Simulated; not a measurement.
# Sn3Rh3Tm3, r2SCAN: a self-consistent calculation at fixed positions

Program: an electronic-structure code (development build), plane waves with its own PAW datasets. The cell is a slab in vacuum. It was generated, and needn't be a real material.

## Input

Lengths are in Å, energies in eV and positions fractional. Keys for the starting density, mixing and convergence are left out.

```yaml
crystal:
  lattice:
    - [7.562309, 0.0, 0.0]
    - [-3.617358, 7.637246, 0.0]
    - [0.0, 0.0, 13.386836]
  atoms:
    - { symbol: Sn, position: [0.142016, 0.095964, 0.179014] }
    - { symbol: Sn, position: [0.935756, 0.678666, 0.044583] }
    - { symbol: Sn, position: [0.744652, 0.892533, 0.113632] }
    - { symbol: Rh, position: [0.331785, 0.65259, 0.033707] }
    - { symbol: Rh, position: [0.604016, 0.168327, 0.206949] }
    - { symbol: Tm, position: [0.51759, 0.449146, 0.135783] }
    - { symbol: Tm, position: [0.978343, 0.33799, 0.092218] }
    - { symbol: Tm, position: [0.261222, 0.736867, 0.229965] }
    - { symbol: Rh, position: [0.90689, 0.780178, 0.209206] }
kpoints:
  mp_grid: { grid: [3, 3, 1], shift: [0.5, 0.0, 0.0] }
magnetization:
  spin_polarized: false
scf:
  occupations: { method: fermi_dirac }
  lower_state_search: standard
hamiltonian:
  pseudopotentials: { kind: paw }
  xc: r2scan
basis:
  ecutwfc: 500
```

## Result

- Free energy: -76121.9424 eV per cell, -8457.9936 eV per atom (its zero depends on the PAW datasets)
- Energy extrapolated to zero smearing: -76121.3784 eV per cell
- Valence electrons: 162
- k-points at the start of the run: 5
- Spin: not polarised

Electrons near each atom are the smooth valence density's integral over a sphere (radii in Å: Sn 1.40, Rh 1.40, Tm 1.40). The spheres may overlap, only waves up to 11 Å⁻¹ are summed, and the values aren't ionic charges.

| Atom | Electrons |
|---|---|
| Sn 1 | 12.30 |
| Sn 2 | 12.36 |
| Sn 3 | 12.46 |
| Rh 4 | 16.03 |
| Rh 5 | 15.94 |
| Tm 6 | 20.79 |
| Tm 7 | 20.82 |
| Tm 8 | 20.81 |
| Rh 9 | 16.68 |

Long-wave Fourier components of the smooth valence density, as the integral over the cell of the density times exp(-iG·r), in electrons:

| h k l | d, Å | Re | Im |
|---|---|---|---|
| 0 0 1 | 13.387 | 90.3 | -112 |
| 0 1 0 | 7.637 | -16.5 | 23.1 |
| 1 0 0 | 6.834 | 10.2 | -3.53 |
| 1 -1 0 | 6.719 | -6.26 | 1.29 |
| 0 0 2 | 6.693 | -22.8 | -95.4 |
| 0 1 1 | 6.634 | -9.91 | 10.0 |
| 0 1 -1 | 6.634 | -33.7 | 9.44 |
| 1 0 1 | 6.087 | 7.56 | -0.74 |
| 1 0 -1 | 6.087 | 11.6 | 5.31 |
| 1 -1 1 | 6.005 | -7.03 | 14.0 |
| 1 -1 -1 | 6.005 | 9.22 | 8.49 |
| 0 1 2 | 5.034 | -28.3 | 11.7 |
| 0 1 -2 | 5.034 | -21.1 | -15.3 |
| 1 0 2 | 4.782 | 17.8 | -1.12 |

This state isn't known to be the ground state. Spin polarisation was switched off, and a magnetic state may lie much lower.
